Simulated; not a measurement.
# SeSb2Br6, Hartree-Fock: a self-consistent calculation at fixed positions

Program: an electronic-structure code (development build), plane waves with its own PAW datasets. The cell is a known structure type with other elements put in, at an estimated volume. It was generated, and needn't be a real material.

## Input

Lengths are in Å, energies in eV and positions fractional. Keys for the starting density, mixing and convergence are left out.

```yaml
crystal:
  lattice:
    - [0.0, 4.949742, 4.949742]
    - [4.949742, 0.0, 4.949742]
    - [4.949742, 4.949742, 0.0]
  atoms:
    - { symbol: Se, position: [0.0, 0.0, 0.0] }
    - { symbol: Sb, position: [0.25, 0.25, 0.25] }
    - { symbol: Sb, position: [0.75, 0.75, 0.75] }
    - { symbol: Br, position: [0.76, 0.24, 0.24] }
    - { symbol: Br, position: [0.24, 0.76, 0.24] }
    - { symbol: Br, position: [0.24, 0.76, 0.76] }
    - { symbol: Br, position: [0.76, 0.24, 0.76] }
    - { symbol: Br, position: [0.24, 0.24, 0.76] }
    - { symbol: Br, position: [0.76, 0.76, 0.24] }
kpoints:
  mp_grid: { grid: [2, 2, 2], shift: [0, 0, 0] }
magnetization:
  spin_polarized: false
scf:
  occupations: { method: fermi_dirac }
hamiltonian:
  pseudopotentials: { kind: paw }
  xc: hf
basis:
  ecutwfc: 420
```

## Result

The hybrid ran on the mesh above. Its free energy and density were then corrected to a 3×3×3 mesh, by adding the change that a PBE run showed between the two meshes.

- Free energy: -34727.6107 eV per cell, -3858.6234 eV per atom (its zero depends on the PAW datasets)
- Valence electrons: 88
- k-points at the start of the run: 3
- Spin: not polarised

Electrons near each atom are the smooth valence density's integral over a sphere (radii in Å: Se 1.40, Sb 1.40, Br 1.40). The spheres may overlap, only waves up to 11 Å⁻¹ are summed, and the values aren't ionic charges.

| Atom | Electrons |
|---|---|
| Se 1 | 15.22 |
| Sb 2 | 12.60 |
| Sb 3 | 12.60 |
| Br 4 | 6.18 |
| Br 5 | 6.18 |
| Br 6 | 6.18 |
| Br 7 | 6.18 |
| Br 8 | 6.18 |
| Br 9 | 6.18 |

Long-wave Fourier components of the smooth valence density, as its integral over the cell times exp(-iG·r), in electrons:

| h k l | d, Å | Re | Im |
|---|---|---|---|
| 0 0 1 | 5.715 | 15.9 | 0.00 |
| 0 1 0 | 5.715 | 15.9 | 0.00 |
| 1 0 0 | 5.715 | 15.9 | 0.00 |
| 1 1 1 | 5.715 | 15.9 | 0.00 |
| 0 1 1 | 4.950 | -0.21 | 0.00 |
| 1 0 1 | 4.950 | -0.21 | 0.00 |
| 1 1 0 | 4.950 | -0.21 | 0.00 |
| 0 1 -1 | 3.500 | 23.7 | 0.00 |
| 1 0 -1 | 3.500 | 23.7 | 0.00 |
| 1 1 2 | 3.500 | 23.7 | 0.00 |
| 1 2 1 | 3.500 | 23.7 | 0.00 |
| 1 -1 0 | 3.500 | 23.7 | 0.00 |
| 2 1 1 | 3.500 | 23.7 | 0.00 |
| 0 1 2 | 2.985 | 10.2 | 0.00 |

This state isn't known to be the ground state.
